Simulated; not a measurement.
# Br2, a composed functional: a self-consistent calculation at fixed positions

Program: an electronic-structure code (development build), plane waves with its own PAW datasets. The cell is a known structure type with other elements put in, then strained and with its atoms displaced. It was generated, and needn't be a real material.

## Input

Lengths are in Å, energies in eV and positions fractional. Keys for the starting density, mixing and convergence are left out.

```yaml
crystal:
  lattice:
    - [1.838876, 3.276306, -0.089386]
    - [-1.988279, 3.362565, -0.028824]
    - [-0.095072, -0.10714, 6.148465]
  atoms:
    - { symbol: Br, position: [0.325717, 0.342764, 0.246682] }
    - { symbol: Br, position: [0.654718, 0.670157, 0.75757] }
kpoints:
  mp_grid: { grid: [6, 5, 3], shift: [0.5, 0.0, 0.5] }
magnetization:
  spin_polarized: false
scf:
  occupations: { method: fermi_dirac, width: 0.0872 }
  lower_state_search: "off"
hamiltonian:
  pseudopotentials: { kind: paw }
  xc: { exchange: r2scan, correlation: pbe }
basis:
  ecutwfc: 500
```

## Result

- Free energy: -5582.6758 eV per cell, -2791.3379 eV per atom (its zero depends on the PAW datasets)
- Energy extrapolated to zero smearing: -5582.5861 eV per cell
- Valence electrons: 14
- k-points at the start of the run: 45
- Spin: not polarised

Electrons near each atom are the smooth valence density's integral over a sphere (radii in Å: Br 1.40). The spheres may overlap, only waves up to 11 Å⁻¹ are summed, and the values aren't ionic charges.

| Atom | Electrons |
|---|---|
| Br 1 | 5.71 |
| Br 2 | 5.71 |

Long-wave Fourier components of the smooth valence density, as its integral over the cell times exp(-iG·r), in electrons:

| h k l | d, Å | Re | Im |
|---|---|---|---|
| 0 0 1 | 6.143 | 0.39 | -0.01 |
| 0 1 0 | 3.380 | -3.45 | 0.14 |
| 1 1 0 | 3.315 | -3.07 | -0.06 |
| 1 0 0 | 3.248 | -3.23 | -0.20 |
| 0 0 2 | 3.072 | -5.75 | 0.15 |
| 0 1 1 | 2.974 | -4.70 | 0.25 |
| 1 1 -1 | 2.963 | -4.81 | -0.17 |
| 0 1 -1 | 2.948 | 4.44 | -0.12 |
| 1 0 -1 | 2.927 | 4.40 | 0.33 |
| 1 1 1 | 2.874 | 4.39 | 0.03 |
| 1 0 1 | 2.819 | -4.29 | -0.21 |
| 1 1 -2 | 2.295 | 1.12 | 0.05 |
| 0 1 2 | 2.285 | 1.22 | -0.08 |
| 1 0 -2 | 2.284 | 1.53 | 0.14 |

This state isn't known to be the ground state.
